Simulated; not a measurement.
# Zn2CaIn2, r2SCAN: a self-consistent calculation at fixed positions

Program: an electronic-structure code (development build), plane waves with its own PAW datasets. The cell is a known structure type with other elements put in, at an estimated volume, with no exact symmetry. It was generated, and needn't be a real material.

## Input

Lengths are in Å, energies in eV and positions fractional. Keys for the starting density, mixing and convergence are left out.

```yaml
crystal:
  lattice:
    - [4.41938303, -0.04463799, 0.00690279]
    - [-2.24834836, 3.8459365, -0.00802791]
    - [0.01160169, -0.00888106, 7.47868215]
  atoms:
    - { symbol: Zn, position: [0.36581, 0.682999, 0.645059] }
    - { symbol: Zn, position: [0.683572, 0.33653, 0.297418] }
    - { symbol: Ca, position: [0.996269, 0.956123, 0.982925] }
    - { symbol: In, position: [0.280557, 0.553039, 0.260889] }
    - { symbol: In, position: [0.748323, 0.359326, 0.763114] }
kpoints:
  mp_grid: { grid: [5, 5, 3], shift: [0.5, 0.5, 0.5] }
magnetization:
  spin_polarized: false
scf:
  occupations: { method: fermi_dirac, width: 0.0551 }
  lower_state_search: "off"
hamiltonian:
  pseudopotentials: { kind: paw }
  xc: r2scan
basis:
  ecutwfc: 500
```

## Result

- Free energy: -19695.7717 eV per cell, -3939.1543 eV per atom (its zero depends on the PAW datasets)
- Energy extrapolated to zero smearing: -19695.7529 eV per cell
- Valence electrons: 60
- k-points at the start of the run: 38
- Spin: not polarised

Electrons near each atom are the smooth valence density's integral over a sphere (radii in Å: Zn 1.40, Ca 1.40, In 1.40). The spheres may overlap, only waves up to 11 Å⁻¹ are summed, and the values aren't ionic charges.

| Atom | Electrons |
|---|---|
| Zn 1 | 11.18 |
| Zn 2 | 11.39 |
| Ca 3 | 8.44 |
| In 4 | 11.67 |
| In 5 | 11.59 |

Long-wave Fourier components of the smooth valence density, as its integral over the cell times exp(-iG·r), in electrons:

| h k l | d, Å | Re | Im |
|---|---|---|---|
| 0 0 1 | 7.479 | -1.27 | -0.94 |
| 1 -1 0 | 3.860 | -11.1 | 2.38 |
| 0 1 0 | 3.823 | -16.7 | -1.67 |
| 1 0 0 | 3.793 | -5.21 | 1.90 |
| 0 0 2 | 3.739 | -21.5 | 0.28 |
| 1 -1 1 | 3.435 | 9.46 | -8.03 |
| 1 -1 -1 | 3.425 | 8.91 | -2.81 |
| 0 1 -1 | 3.407 | 14.4 | -6.67 |
| 0 1 1 | 3.401 | 4.57 | 2.94 |
| 1 0 1 | 3.385 | 7.49 | 4.00 |
| 1 0 -1 | 3.381 | 14.1 | 2.20 |
| 1 -1 2 | 2.691 | 26.2 | 0.61 |
| 1 -1 -2 | 2.680 | 4.75 | -0.68 |
| 0 1 -2 | 2.676 | 8.53 | 7.76 |

This state isn't known to be the ground state.
